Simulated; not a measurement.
# PbTiO3, r2SCAN: a self-consistent calculation at fixed positions

Program: an electronic-structure code (development build), plane waves with its own PAW datasets. The cell matches entry 2107524 of the Crystallography Open Database, at 0.985 times its volume per atom.

## Input

Lengths are in Å, energies in eV and positions fractional. Keys for the starting density, mixing and convergence are left out.

```yaml
crystal:
  lattice:
    - [3.90146547, 0.0, 0.0]
    - [0.0, 3.90146547, 0.0]
    - [0.0, 0.0, 4.08195713]
  atoms:
    - { symbol: Pb, position: [0.0, 0.0, 0.0] }
    - { symbol: Ti, position: [0.5, 0.5, 0.5325] }
    - { symbol: O, position: [0.5, 0.5, 0.096] }
    - { symbol: O, position: [0.5, 0.0, 0.596] }
    - { symbol: O, position: [0.0, 0.5, 0.596] }
kpoints:
  mp_grid: { grid: [5, 5, 5], shift: [0.0, 0.0, 0.0] }
magnetization:
  spin_polarized: false
scf:
  occupations: { method: fermi_dirac, width: 0.0631 }
  lower_state_search: "off"
hamiltonian:
  pseudopotentials: { kind: paw }
  xc: r2scan
basis:
  ecutwfc: 500
```

## Result

- Free energy: -16135.8647 eV per cell, -3227.1729 eV per atom (its zero depends on the PAW datasets)
- Energy extrapolated to zero smearing: -16135.8647 eV per cell
- Valence electrons: 44
- k-points at the start of the run: 18
- Spin: not polarised

Electrons near each atom are the smooth valence density's integral over a sphere (radii in Å: Pb 1.40, Ti 1.40, O 0.95). The spheres may overlap, only waves up to 11 Å⁻¹ are summed, and the values aren't ionic charges.

| Atom | Electrons |
|---|---|
| Pb 1 | 11.81 |
| Ti 2 | 12.02 |
| O 3 | 5.74 |
| O 4 | 5.75 |
| O 5 | 5.75 |

Long-wave Fourier components of the smooth valence density, as its integral over the cell times exp(-iG·r), in electrons:

| h k l | d, Å | Re | Im |
|---|---|---|---|
| 0 0 1 | 4.082 | -3.28 | 4.65 |
| 0 1 0 | 3.901 | -4.33 | 0.00 |
| 1 0 0 | 3.901 | -4.33 | 0.00 |
| 0 1 1 | 2.820 | 10.1 | 1.08 |
| 0 1 -1 | 2.820 | 10.1 | -1.08 |
| 1 0 1 | 2.820 | 10.1 | 1.08 |
| 1 0 -1 | 2.820 | 10.1 | -1.08 |
| 1 1 0 | 2.759 | 9.19 | 0.00 |
| 1 -1 0 | 2.759 | 9.19 | 0.00 |
| 1 1 1 | 2.286 | 8.79 | -5.06 |
| 1 1 -1 | 2.286 | 8.79 | 5.06 |
| 1 -1 1 | 2.286 | 8.79 | -5.06 |
| 1 -1 -1 | 2.286 | 8.79 | 5.06 |
| 0 0 2 | 2.041 | 12.3 | -10.8 |

This state isn't known to be the ground state.
